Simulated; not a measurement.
# RePO6Sr2, a composed functional: a self-consistent calculation at fixed positions

Program: an electronic-structure code (development build), plane waves with its own PAW datasets. The cell is a known structure type with other elements put in, at an estimated volume. It was generated, and needn't be a real material.

## Input

Lengths are in Å, energies in eV and positions fractional. Keys for the starting density, mixing and convergence are left out.

```yaml
crystal:
  lattice:
    - [0.0, 5.725417, 0.0]
    - [5.725417, 0.0, 0.0]
    - [2.862709, 2.862709, -4.087615]
  atoms:
    - { symbol: Re, position: [0.5, 0.5, 0.0] }
    - { symbol: P, position: [0.0, 0.0, 0.0] }
    - { symbol: O, position: [0.2277, 0.2861, 0.0] }
    - { symbol: O, position: [0.2861, 0.7723, 0.0] }
    - { symbol: O, position: [0.7723, 0.7139, 0.0] }
    - { symbol: O, position: [0.7139, 0.2277, 0.0] }
    - { symbol: O, position: [0.2571, 0.2571, 0.4858] }
    - { symbol: O, position: [0.7429, 0.7429, 0.5142] }
    - { symbol: Sr, position: [0.75, 0.25, 0.5] }
    - { symbol: Sr, position: [0.25, 0.75, 0.5] }
kpoints:
  mp_grid: { grid: [4, 4, 5], shift: [0.5, 0.5, 0.0] }
magnetization:
  spin_polarized: false
scf:
  occupations: { method: cold, width: 0.0383 }
  lower_state_search: "off"
hamiltonian:
  pseudopotentials: { kind: paw }
  xc: { exchange: pbe, correlation: lyp }
basis:
  ecutwfc: 420
```

## Result

- Free energy: -22111.6361 eV per cell, -2211.1636 eV per atom (its zero depends on the PAW datasets)
- Energy extrapolated to zero smearing: -22111.6359 eV per cell
- Valence electrons: 76
- k-points at the start of the run: 40
- Spin: not polarised

Electrons near each atom are the smooth valence density's integral over a sphere (radii in Å: Re 1.40, P 1.39, O 0.95, Sr 1.40). The spheres may overlap, only waves up to 11 Å⁻¹ are summed, and the values aren't ionic charges.

| Atom | Electrons |
|---|---|
| Re 1 | 14.22 |
| P 2 | 4.38 |
| O 3 | 5.69 |
| O 4 | 5.69 |
| O 5 | 5.69 |
| O 6 | 5.69 |
| O 7 | 5.68 |
| O 8 | 5.68 |
| Sr 9 | 7.99 |
| Sr 10 | 7.99 |

Long-wave Fourier components of the smooth valence density, as its integral over the cell times exp(-iG·r), in electrons:

| h k l | d, Å | Re | Im |
|---|---|---|---|
| 0 1 0 | 4.690 | -9.59 | 0.00 |
| 1 0 0 | 4.690 | -9.59 | 0.00 |
| 0 1 1 | 4.690 | -9.59 | 0.00 |
| 1 0 1 | 4.690 | -9.59 | 0.00 |
| 0 0 1 | 4.088 | 11.0 | 0.00 |
| 1 1 1 | 4.048 | 10.2 | 0.00 |
| 1 -1 0 | 4.048 | 10.2 | 0.00 |
| 1 1 0 | 2.876 | 8.57 | 0.00 |
| 1 -1 1 | 2.876 | 8.57 | 0.00 |
| 1 -1 -1 | 2.876 | 8.58 | 0.00 |
| 1 1 2 | 2.876 | 8.58 | 0.00 |
| 0 2 1 | 2.863 | 10.3 | 0.00 |
| 2 0 1 | 2.863 | 10.3 | 0.00 |
| 0 1 2 | 2.461 | -5.09 | 0.00 |

This state isn't known to be the ground state.
